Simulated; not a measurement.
# Te, PBE: a self-consistent calculation at fixed positions

Program: an electronic-structure code (development build), plane waves with its own PAW datasets. The system is an isolated atom, molecule or cluster in a periodic box.

## Input

Lengths are in Å, energies in eV and positions fractional. Keys for the starting density, mixing and convergence are left out.

```yaml
crystal:
  lattice:
    - [9.202362, 0.0, 0.0]
    - [0.0, 8.629028, 0.0]
    - [0.0, 0.0, 7.438155]
  atoms:
    - { symbol: Te, position: [0.798253, 0.049833, 0.210656] }
kpoints:
  mp_grid: { grid: [1, 1, 1], shift: [0.0, 0.0, 0.0] }
magnetization:
  spin_polarized: false
scf:
  occupations: { method: fermi_dirac }
  lower_state_search: "off"
hamiltonian:
  pseudopotentials: { kind: paw }
  xc: pbe
basis:
  ecutwfc: 420
```

## Result

- Free energy: -6977.1865 eV per cell, -6977.1865 eV per atom (its zero depends on the PAW datasets)
- Energy extrapolated to zero smearing: -6976.9956 eV per cell
- Valence electrons: 16
- k-points at the start of the run: 1
- Spin: not polarised

Electrons near each atom are the smooth valence density's integral over a sphere (radii in Å: Te 1.40). The spheres may overlap, only waves up to 11 Å⁻¹ are summed, and the values aren't ionic charges.

| Atom | Electrons |
|---|---|
| Te 1 | 13.82 |

Long-wave Fourier components of the smooth valence density, as its integral over the cell times exp(-iG·r), in electrons:

| h k l | d, Å | Re | Im |
|---|---|---|---|
| 1 0 0 | 9.202 | 4.45 | 14.2 |
| 0 1 0 | 8.629 | 14.0 | -4.55 |
| 0 0 1 | 7.438 | 3.52 | -13.9 |
| 1 1 0 | 6.295 | 7.98 | 11.3 |
| 1 -1 0 | 6.295 | -0.14 | 13.8 |
| 1 0 1 | 5.785 | 13.5 | -0.75 |
| 1 0 -1 | 5.785 | -11.5 | 7.05 |
| 0 1 1 | 5.634 | -0.88 | -13.3 |
| 0 1 -1 | 5.634 | 7.10 | 11.3 |
| 1 1 1 | 4.805 | 11.7 | -4.53 |
| 1 1 -1 | 4.805 | -8.17 | 9.55 |
| 1 -1 1 | 4.805 | 12.2 | 3.20 |
| 1 -1 -1 | 4.805 | -12.2 | 2.95 |
| 2 0 0 | 4.601 | -10.1 | 7.02 |

This state isn't known to be the ground state.
